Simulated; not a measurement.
# Fe4S8, r2SCAN +U: a self-consistent calculation at fixed positions

Program: an electronic-structure code (development build), plane waves with its own PAW datasets. The cell is disordered. It was generated, and needn't be a real material.

## Input

Lengths are in Å, energies in eV and positions fractional. Keys for the starting density, mixing and convergence are left out.

```yaml
crystal:
  lattice:
    - [5.41308, 0.34755, 1.254972]
    - [-0.360425, 5.390167, -0.532992]
    - [0.941474, 0.728126, 5.698882]
  atoms:
    - { symbol: Fe, position: [0.044879, 0.459479, 0.338886] }
    - { symbol: Fe, position: [0.292727, 0.878775, 0.487683] }
    - { symbol: Fe, position: [0.762258, 0.097189, 0.268759] }
    - { symbol: Fe, position: [0.435259, 0.699173, 0.993818] }
    - { symbol: S, position: [0.845621, 0.939136, 0.788186] }
    - { symbol: S, position: [0.681073, 0.728317, 0.541867] }
    - { symbol: S, position: [0.011131, 0.33457, 0.757132] }
    - { symbol: S, position: [0.176157, 0.025752, 0.916649] }
    - { symbol: S, position: [0.807395, 0.672673, 0.119676] }
    - { symbol: S, position: [0.434704, 0.44038, 0.439926] }
    - { symbol: S, position: [0.614131, 0.291257, 0.726199] }
    - { symbol: S, position: [0.402256, 0.180744, 0.138264] }
kpoints:
  mp_grid: { grid: [4, 4, 4], shift: [0.0, 0.5, 0.0] }
magnetization:
  spin_polarized: false
scf:
  occupations: { method: gaussian, width: 0.2159 }
  lower_state_search: "off"
hamiltonian:
  pseudopotentials: { kind: paw }
  xc: r2scan
  hubbard:
    projectors: all-electron-ortho-atomic
    sites: [{ species: Fe, l: d, u_eff: 4.79 }]
basis:
  ecutwfc: 500
```

## Result

- Free energy: -25161.2411 eV per cell, -2096.7701 eV per atom (its zero depends on the PAW datasets)
- Energy extrapolated to zero smearing: -25161.1804 eV per cell
- Valence electrons: 112
- k-points at the start of the run: 32
- Spin: not polarised

Electrons near each atom are the smooth valence density's integral over a sphere (radii in Å: Fe 1.40, S 1.32). The spheres may overlap, only waves up to 11 Å⁻¹ are summed, and the values aren't ionic charges.

| Atom | Electrons |
|---|---|
| Fe 1 | 15.67 |
| Fe 2 | 15.49 |
| Fe 3 | 15.58 |
| Fe 4 | 15.52 |
| S 5 | 5.76 |
| S 6 | 5.75 |
| S 7 | 5.60 |
| S 8 | 5.72 |
| S 9 | 5.60 |
| S 10 | 5.63 |
| S 11 | 5.60 |
| S 12 | 5.69 |

Eigenvalues of the Hubbard occupation matrices (for one spin):

- Fe 1 3d: 0.20 0.35 0.93 0.96 0.98
- Fe 2 3d: 0.16 0.29 0.97 0.98 0.98
- Fe 3 3d: 0.15 0.34 0.95 0.97 0.97
- Fe 4 3d: 0.13 0.34 0.96 0.97 0.98

Long-wave Fourier components of the smooth valence density, as the integral over the cell of the density times exp(-iG·r), in electrons:

| h k l | d, Å | Re | Im |
|---|---|---|---|
| 0 1 0 | 5.425 | 3.87 | 6.93 |
| 0 0 1 | 5.369 | -6.93 | -18.0 |
| 1 0 0 | 5.134 | -4.39 | -2.82 |
| 1 0 1 | 4.735 | -4.29 | -1.07 |
| 0 1 1 | 3.873 | -6.75 | 6.79 |
| 1 -1 0 | 3.794 | -17.9 | 17.8 |
| 0 1 -1 | 3.762 | 5.15 | 1.72 |
| 1 1 0 | 3.667 | 5.53 | -9.43 |
| 1 -1 1 | 3.577 | 24.6 | 22.4 |
| 1 1 1 | 3.557 | 15.9 | 5.68 |
| 1 0 -1 | 3.152 | -14.2 | 10.7 |
| 1 0 2 | 2.879 | -15.6 | -15.9 |
| 1 -1 -1 | 2.771 | 2.97 | -4.96 |
| 2 0 1 | 2.769 | 13.0 | 11.7 |

A later search on this cell and these settings reached a state 2.0 meV per atom lower, so the state above isn't the ground state. Spin polarisation was switched off, and a magnetic state may lie much lower.
